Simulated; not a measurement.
# Rh2Sn2, PBE: a self-consistent calculation at fixed positions

Program: an electronic-structure code (development build), plane waves with its own PAW datasets. The cell is strained, with displaced atoms. It was generated, and needn't be a real material.

## Input

Lengths are in Å, energies in eV and positions fractional. Keys for the starting density, mixing and convergence are left out.

```yaml
crystal:
  lattice:
    - [2.167234, 3.613853, -0.019195]
    - [-2.289119, 3.684223, -0.05213]
    - [0.042155, -0.052707, 5.510992]
  atoms:
    - { symbol: Rh, position: [0.984825, 0.017277, 0.012037] }
    - { symbol: Rh, position: [0.996009, 0.998438, 0.503641] }
    - { symbol: Sn, position: [0.340696, 0.305992, 0.245822] }
    - { symbol: Sn, position: [0.665856, 0.645252, 0.745741] }
kpoints:
  mp_grid: { grid: [5, 5, 3], shift: [0.5, 0.0, 0.0] }
magnetization:
  spin_polarized: false
scf:
  occupations: { method: fermi_dirac }
  lower_state_search: "off"
hamiltonian:
  pseudopotentials: { kind: paw }
  xc: pbe
basis:
  ecutwfc: 420
```

## Result

- Free energy: -24855.1832 eV per cell, -6213.7958 eV per atom (its zero depends on the PAW datasets)
- Energy extrapolated to zero smearing: -24855.1313 eV per cell
- Valence electrons: 62
- k-points at the start of the run: 38
- Spin: not polarised

Electrons near each atom are the smooth valence density's integral over a sphere (radii in Å: Rh 1.40, Sn 1.40). The spheres may overlap, only waves up to 11 Å⁻¹ are summed, and the values aren't ionic charges.

| Atom | Electrons |
|---|---|
| Rh 1 | 16.19 |
| Rh 2 | 16.16 |
| Sn 3 | 12.19 |
| Sn 4 | 12.14 |

Long-wave Fourier components of the smooth valence density, as the integral over the cell of the density times exp(-iG·r), in electrons:

| h k l | d, Å | Re | Im |
|---|---|---|---|
| 0 0 1 | 5.510 | -0.05 | -0.78 |
| 0 1 0 | 3.857 | 16.1 | -2.74 |
| 1 0 0 | 3.748 | 15.0 | 1.73 |
| 1 1 0 | 3.647 | 15.4 | -0.99 |
| 0 1 -1 | 3.194 | 14.8 | 1.12 |
| 0 1 1 | 3.127 | -14.6 | -4.53 |
| 1 0 1 | 3.103 | -14.2 | 0.11 |
| 1 0 -1 | 3.095 | 14.0 | 0.69 |
| 1 1 -1 | 3.068 | -14.2 | -1.47 |
| 1 1 1 | 3.015 | 13.9 | 1.14 |
| 0 0 2 | 2.755 | 4.58 | -2.77 |
| 0 1 -2 | 2.266 | 21.8 | 1.37 |
| 1 -1 0 | 2.227 | 27.1 | -0.38 |
| 1 0 2 | 2.222 | 21.7 | -0.39 |

This state isn't known to be the ground state.
